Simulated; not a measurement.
# Tb2Ru6, PBE +U: a self-consistent calculation at fixed positions

Program: an electronic-structure code (development build), plane waves with its own PAW datasets. The cell is a known structure type with other elements put in, at an estimated volume. It was generated, and needn't be a real material.

## Input

Lengths are in Å, energies in eV and positions fractional. Keys for the starting density, mixing and convergence are left out.

```yaml
crystal:
  lattice:
    - [4.07930334, 0.0, 0.0]
    - [0.0, 4.07930334, 0.0]
    - [0.0, 0.0, 8.15860667]
  atoms:
    - { symbol: Tb, position: [0.0, 0.0, 0.0], spin: 6.0 }
    - { symbol: Tb, position: [0.0, 0.0, 0.5], spin: 6.0 }
    - { symbol: Ru, position: [0.0, 0.5, 0.25], spin: 2.0 }
    - { symbol: Ru, position: [0.0, 0.5, 0.75], spin: 2.0 }
    - { symbol: Ru, position: [0.5, 0.0, 0.25], spin: 2.0 }
    - { symbol: Ru, position: [0.5, 0.0, 0.75], spin: 2.0 }
    - { symbol: Ru, position: [0.5, 0.5, 0.0], spin: 2.0 }
    - { symbol: Ru, position: [0.5, 0.5, 0.5], spin: 2.0 }
kpoints:
  mp_grid: { grid: [5, 5, 3], shift: [0.0, 0.0, 0.0] }
magnetization:
  spin_polarized: true
scf:
  occupations: { method: fermi_dirac, width: 0.1268 }
  lower_state_search: full
hamiltonian:
  pseudopotentials: { kind: paw }
  xc: pbe
  hubbard:
    projectors: all-electron-ortho-atomic
    sites:
      - { species: Ru, l: d, u_eff: 1.83 }
      - { species: Tb, l: f, u_eff: 4.67 }
basis:
  ecutwfc: 420
```

## Result

- Free energy: -55146.8724 eV per cell, -6893.3591 eV per atom (its zero depends on the PAW datasets)
- Energy extrapolated to zero smearing: -55146.6550 eV per cell
- Valence electrons: 134
- k-points at the start of the run: 12
- Spin: collinear
- Total spin moment of the cell: about 7.5 μB

Electrons near each atom are the smooth valence density's integral over a sphere (radii in Å: Tb 1.40, Ru 1.40). The spheres may overlap, only waves up to 11 Å⁻¹ are summed, and the values aren't ionic charges. The spin moments are the program's own, from other spheres that don't overlap.

| Atom | Electrons | Spin moment, μB |
|---|---|---|
| Tb 1 | 17.07 | 6.07 |
| Tb 2 | 17.07 | 6.07 |
| Ru 3 | 15.11 | -0.79 |
| Ru 4 | 15.11 | -0.79 |
| Ru 5 | 15.11 | -0.79 |
| Ru 6 | 15.11 | -0.79 |
| Ru 7 | 15.11 | -0.78 |
| Ru 8 | 15.11 | -0.78 |

Long-wave Fourier components of the smooth valence density, as its integral over the cell times exp(-iG·r), in electrons:

| h k l | d, Å | Re | Im |
|---|---|---|---|
| 0 1 0 | 4.079 | 4.11 | 0.00 |
| 1 0 0 | 4.079 | 4.11 | 0.00 |
| 0 0 2 | 4.079 | 4.12 | 0.00 |
| 1 1 0 | 2.885 | 3.63 | 0.00 |
| 1 -1 0 | 2.885 | 3.63 | 0.00 |
| 0 1 2 | 2.885 | 3.65 | 0.00 |
| 0 1 -2 | 2.885 | 3.65 | 0.00 |
| 1 0 2 | 2.885 | 3.65 | 0.00 |
| 1 0 -2 | 2.885 | 3.65 | 0.00 |
| 1 1 2 | 2.355 | 62.6 | 0.00 |
| 1 1 -2 | 2.355 | 62.6 | 0.00 |
| 1 -1 2 | 2.355 | 62.6 | 0.00 |
| 1 -1 -2 | 2.355 | 62.6 | 0.00 |
| 0 2 0 | 2.040 | 51.2 | 0.00 |

This state isn't known to be the ground state. An open f shell has many self-consistent states, and a run often ends in a higher one.
